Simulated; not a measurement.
# Se6Gd2Ba2Br2, a composed functional: a self-consistent calculation at fixed positions

Program: an electronic-structure code (development build), plane waves with its own PAW datasets. The cell is a known structure type with other elements put in, at an estimated volume. It was generated, and needn't be a real material.

## Input

Lengths are in Å, energies in eV and positions fractional. Keys for the starting density, mixing and convergence are left out.

```yaml
crystal:
  lattice:
    - [4.29397, 0.0, 0.0]
    - [2.146985, -7.154577, 0.0]
    - [0.0, 0.0, -10.864395]
  atoms:
    - { symbol: Se, position: [0.36044, 0.27912, 0.94863] }
    - { symbol: Se, position: [0.63956, 0.72088, 0.44863] }
    - { symbol: Se, position: [0.63956, 0.72088, 0.05137] }
    - { symbol: Se, position: [0.36044, 0.27912, 0.55137] }
    - { symbol: Gd, position: [0.0, 0.0, 0.0] }
    - { symbol: Gd, position: [0.0, 0.0, 0.5] }
    - { symbol: Ba, position: [0.75136, 0.49728, 0.75] }
    - { symbol: Ba, position: [0.24864, 0.50272, 0.25] }
    - { symbol: Se, position: [0.07916, 0.84168, 0.75] }
    - { symbol: Se, position: [0.92084, 0.15832, 0.25] }
    - { symbol: Br, position: [0.46505, 0.0699, 0.75] }
    - { symbol: Br, position: [0.53495, 0.9301, 0.25] }
kpoints:
  mp_grid: { grid: [5, 3, 2], shift: [0.0, 0.0, 0.5] }
magnetization:
  spin_polarized: false
scf:
  occupations: { method: fermi_dirac }
  lower_state_search: "off"
hamiltonian:
  pseudopotentials: { kind: paw }
  xc:
    exchange: { pbe: { weight: 1.0, kappa: 0.983, mu: 0.1893 } }
    correlation: pbesol
basis:
  ecutwfc: 420
```

## Result

- Free energy: -68806.5938 eV per cell, -5733.8828 eV per atom (its zero depends on the PAW datasets)
- Energy extrapolated to zero smearing: -68805.7131 eV per cell
- Valence electrons: 166
- k-points at the start of the run: 8
- Spin: not polarised

Electrons near each atom are the smooth valence density's integral over a sphere (radii in Å: Se 1.40, Gd 1.40, Ba 1.40, Br 1.40). The spheres may overlap, only waves up to 11 Å⁻¹ are summed, and the values aren't ionic charges.

| Atom | Electrons |
|---|---|
| Se 1 | 15.02 |
| Se 2 | 15.02 |
| Se 3 | 15.02 |
| Se 4 | 15.02 |
| Gd 5 | 15.78 |
| Gd 6 | 15.78 |
| Ba 7 | 7.34 |
| Ba 8 | 7.34 |
| Se 9 | 15.09 |
| Se 10 | 15.09 |
| Br 11 | 6.15 |
| Br 12 | 6.15 |

Long-wave Fourier components of the smooth valence density, as its integral over the cell times exp(-iG·r), in electrons:

| h k l | d, Å | Re | Im |
|---|---|---|---|
| 0 1 0 | 7.155 | 32.1 | 0.00 |
| 0 1 1 | 5.975 | -1.33 | 0.00 |
| 0 1 -1 | 5.975 | 1.33 | 0.00 |
| 0 0 2 | 5.432 | 22.3 | 0.00 |
| 0 1 2 | 4.326 | 7.90 | 0.00 |
| 0 1 -2 | 4.326 | 7.90 | 0.00 |
| 1 0 0 | 4.113 | 7.51 | 0.00 |
| 1 1 0 | 4.113 | 7.51 | 0.00 |
| 1 0 1 | 3.846 | 16.1 | 0.00 |
| 1 0 -1 | 3.846 | -16.1 | 0.00 |
| 1 1 1 | 3.846 | -16.1 | 0.00 |
| 1 1 -1 | 3.846 | 16.1 | 0.00 |
| 0 2 0 | 3.577 | -17.4 | 0.00 |
| 0 2 1 | 3.398 | -21.9 | 0.00 |

This state isn't known to be the ground state.
